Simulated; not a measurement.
# Be2C, BLYP: a self-consistent calculation at fixed positions

Program: an electronic-structure code (development build), plane waves with its own PAW datasets. The cell matches entry 9009053 of the Crystallography Open Database, at 0.986 times its volume per atom.

## Input

Lengths are in Å, energies in eV and positions fractional. Keys for the starting density, mixing and convergence are left out.

```yaml
crystal:
  lattice:
    - [0.0, 2.154574, 2.154574]
    - [2.154574, 0.0, 2.154574]
    - [2.154574, 2.154574, 0.0]
  atoms:
    - { symbol: Be, position: [0.25, 0.25, 0.25] }
    - { symbol: Be, position: [0.75, 0.75, 0.75] }
    - { symbol: C, position: [0.0, 0.0, 0.0] }
kpoints:
  mp_grid: { grid: [7, 7, 7], shift: [0.0, 0.0, 0.0] }
magnetization:
  spin_polarized: false
scf:
  occupations: { method: fermi_dirac }
  lower_state_search: "off"
hamiltonian:
  pseudopotentials: { kind: paw }
  xc: blyp
basis:
  ecutwfc: 420
```

## Result

- Free energy: -438.5383 eV per cell, -146.1794 eV per atom (its zero depends on the PAW datasets)
- Energy extrapolated to zero smearing: -438.5383 eV per cell
- Valence electrons: 8
- k-points at the start of the run: 20
- Spin: not polarised

Electrons near each atom are the smooth valence density's integral over a sphere (radii in Å: Be 1.31, C 1.06). The spheres may overlap, only waves up to 11 Å⁻¹ are summed, and the values aren't ionic charges.

| Atom | Electrons |
|---|---|
| Be 1 | 3.19 |
| Be 2 | 3.19 |
| C 3 | 4.24 |

Long-wave Fourier components of the smooth valence density, as its integral over the cell times exp(-iG·r), in electrons:

| h k l | d, Å | Re | Im |
|---|---|---|---|
| 0 1 0 | 2.488 | 2.04 | 0.00 |
| 1 0 0 | 2.488 | 2.04 | 0.00 |
| 1 1 1 | 2.488 | 2.04 | 0.00 |
| 0 0 1 | 2.488 | 2.04 | 0.00 |
| 0 1 1 | 2.155 | 1.17 | 0.00 |
| 1 0 1 | 2.155 | 1.17 | 0.00 |
| 1 1 0 | 2.155 | 1.17 | 0.00 |
| 1 -1 0 | 1.524 | 0.38 | 0.00 |
| 0 1 -1 | 1.524 | 0.38 | 0.00 |
| 1 0 -1 | 1.524 | 0.38 | 0.00 |
| 1 1 2 | 1.524 | 0.38 | 0.00 |
| 1 2 1 | 1.524 | 0.38 | 0.00 |
| 2 1 1 | 1.524 | 0.38 | 0.00 |
| 0 2 1 | 1.299 | 0.15 | 0.00 |

This state isn't known to be the ground state.
